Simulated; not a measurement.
# S2ORb3In, PBE: a self-consistent calculation at fixed positions

Program: an electronic-structure code (development build), plane waves with its own PAW datasets. The cell is a crystal's, with a point defect. It was generated, and needn't be a real material.

## Input

Lengths are in Å, energies in eV and positions fractional. Keys for the starting density, mixing and convergence are left out.

```yaml
crystal:
  lattice:
    - [-0.016638, 5.286032, -0.002908]
    - [5.328924, -0.016638, -0.023314]
    - [2.693079, 2.639304, -8.381428]
  atoms:
    - { symbol: S, position: [0.358119, 0.407687, 0.296008] }
    - { symbol: S, position: [0.63409, 0.605731, 0.716803] }
    - { symbol: O, position: [0.959513, 0.959797, 0.013581] }
    - { symbol: Rb, position: [0.184906, 0.171811, 0.682522] }
    - { symbol: Rb, position: [0.834893, 0.84098, 0.297352] }
    - { symbol: Rb, position: [0.486081, 0.982373, 0.009271] }
    - { symbol: In, position: [0.028005, 0.536642, 0.007272] }
kpoints:
  mp_grid: { grid: [4, 4, 2], shift: [0.0, 0.5, 0.5] }
magnetization:
  spin_polarized: false
scf:
  occupations: { method: methfessel_paxton, width: 0.1857 }
  lower_state_search: "off"
hamiltonian:
  pseudopotentials: { kind: paw }
  xc: pbe
basis:
  ecutwfc: 420
```

## Result

- Free energy: -17772.9627 eV per cell, -2538.9947 eV per atom (its zero depends on the PAW datasets)
- Energy extrapolated to zero smearing: -17772.9714 eV per cell
- Valence electrons: 58
- k-points at the start of the run: 16
- Spin: not polarised

Electrons near each atom are the smooth valence density's integral over a sphere (radii in Å: S 1.32, O 0.95, Rb 1.40, In 1.40). The spheres may overlap, only waves up to 11 Å⁻¹ are summed, and the values aren't ionic charges.

| Atom | Electrons |
|---|---|
| S 1 | 5.05 |
| S 2 | 5.02 |
| O 3 | 5.54 |
| Rb 4 | 7.47 |
| Rb 5 | 7.53 |
| Rb 6 | 7.53 |
| In 7 | 11.16 |

Long-wave Fourier components of the smooth valence density, as its integral over the cell times exp(-iG·r), in electrons:

| h k l | d, Å | Re | Im |
|---|---|---|---|
| 0 0 1 | 8.368 | 17.3 | -1.76 |
| 0 1 1 | 5.090 | 7.11 | 4.55 |
| 0 1 0 | 5.065 | 1.06 | 4.54 |
| 1 0 1 | 5.042 | 12.3 | -1.42 |
| 1 0 0 | 5.039 | 8.83 | -1.48 |
| 0 0 2 | 4.184 | 4.64 | -2.91 |
| 0 1 2 | 3.870 | -0.72 | 1.45 |
| 1 0 2 | 3.839 | 5.33 | -2.79 |
| 0 1 -1 | 3.837 | -3.50 | 5.35 |
| 1 0 -1 | 3.835 | 4.47 | 1.54 |
| 1 -1 0 | 3.765 | 8.78 | -0.08 |
| 1 1 1 | 3.741 | 8.76 | 4.42 |
| 1 -1 -1 | 3.440 | -15.3 | -0.57 |
| 1 -1 1 | 3.426 | -11.1 | -0.23 |

This state isn't known to be the ground state.
